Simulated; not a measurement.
# Ni2F4, r2SCAN with spin-orbit coupling: a self-consistent calculation at fixed positions

Program: an electronic-structure code (development build), plane waves with its own PAW datasets. The cell is strained, with displaced atoms. It was generated, and needn't be a real material.

## Input

Lengths are in Å, energies in eV and positions fractional. Keys for the starting density, mixing and convergence are left out.

```yaml
crystal:
  lattice:
    - [4.753648, -0.078392, 0.022832]
    - [-0.078392, 4.59282, 0.016635]
    - [0.015142, 0.011032, 3.230461]
  atoms:
    - { symbol: Ni, position: [0.008105, 0.98267, 0.990952], spin: 2, spin_axis: [0.00469, 0.00341, 0.99998] }
    - { symbol: Ni, position: [0.499128, 0.494971, 0.50243], spin: -2, spin_axis: [0.00469, 0.00341, 0.99998] }
    - { symbol: F, position: [0.297926, 0.302232, 0.000964] }
    - { symbol: F, position: [0.197245, 0.810496, 0.486495] }
    - { symbol: F, position: [0.685982, 0.691889, 0.999511] }
    - { symbol: F, position: [0.804562, 0.18779, 0.501298] }
kpoints:
  mp_grid: { grid: [4, 4, 6], shift: [0.0, 0.0, 0.5] }
magnetization:
  noncollinear: true
  spin_orbit: true
scf:
  occupations: { method: fermi_dirac }
hamiltonian:
  pseudopotentials: { kind: paw_fr }
  xc: r2scan
basis:
  ecutwfc: 500
```

## Result

- Free energy: -14928.0817 eV per cell, -2488.0136 eV per atom (its zero depends on the PAW datasets)
- Energy extrapolated to zero smearing: -14928.0817 eV per cell
- Valence electrons: 64
- k-points at the start of the run: 96
- Spin: spinor wavefunctions
- Total spin moment of the cell: about (0.0, 0.0, 0.0) μB

Electrons near each atom are the smooth valence density's integral over a sphere (radii in Å: Ni 1.38, F 0.96). The spheres may overlap, only waves up to 11 Å⁻¹ are summed, and the values aren't ionic charges. The spin moments are the program's own, under a smooth weight round each atom that overlaps its neighbours', so an atom can show some of a neighbour's spin and they needn't add up to the total.

| Atom | Electrons | Spin moment (x, y, z), μB |
|---|---|---|
| Ni 1 | 17.39 | 0.01, 0.01, 1.71 |
| Ni 2 | 17.28 | -0.01, -0.01, -1.72 |
| F 3 | 6.76 | 0.00, 0.00, -0.06 |
| F 4 | 6.75 | 0.00, 0.00, 0.10 |
| F 5 | 6.76 | 0.00, 0.00, -0.07 |
| F 6 | 6.73 | 0.00, 0.00, 0.05 |

Long-wave Fourier components of the smooth valence density, as its integral over the cell times exp(-iG·r), in electrons:

| h k l | d, Å | Re | Im |
|---|---|---|---|
| 1 0 0 | 4.752 | -0.18 | -1.11 |
| 0 1 0 | 4.591 | 0.39 | 1.11 |
| 1 -1 0 | 3.358 | 30.6 | -2.12 |
| 1 1 0 | 3.248 | 30.3 | 0.71 |
| 0 0 1 | 3.230 | 0.00 | 0.54 |
| 1 0 1 | 2.683 | 18.0 | -0.35 |
| 1 0 -1 | 2.659 | 18.8 | -1.15 |
| 0 1 1 | 2.651 | 18.2 | 2.08 |
| 0 1 -1 | 2.633 | 17.5 | 1.32 |
| 2 0 0 | 2.376 | 9.23 | -1.73 |
| 1 -1 1 | 2.330 | 15.9 | -0.26 |
| 1 -1 -1 | 2.326 | 16.2 | -2.45 |
| 1 1 1 | 2.304 | -16.2 | 0.26 |
| 0 2 0 | 2.295 | 9.40 | 2.92 |

This state isn't known to be the ground state.
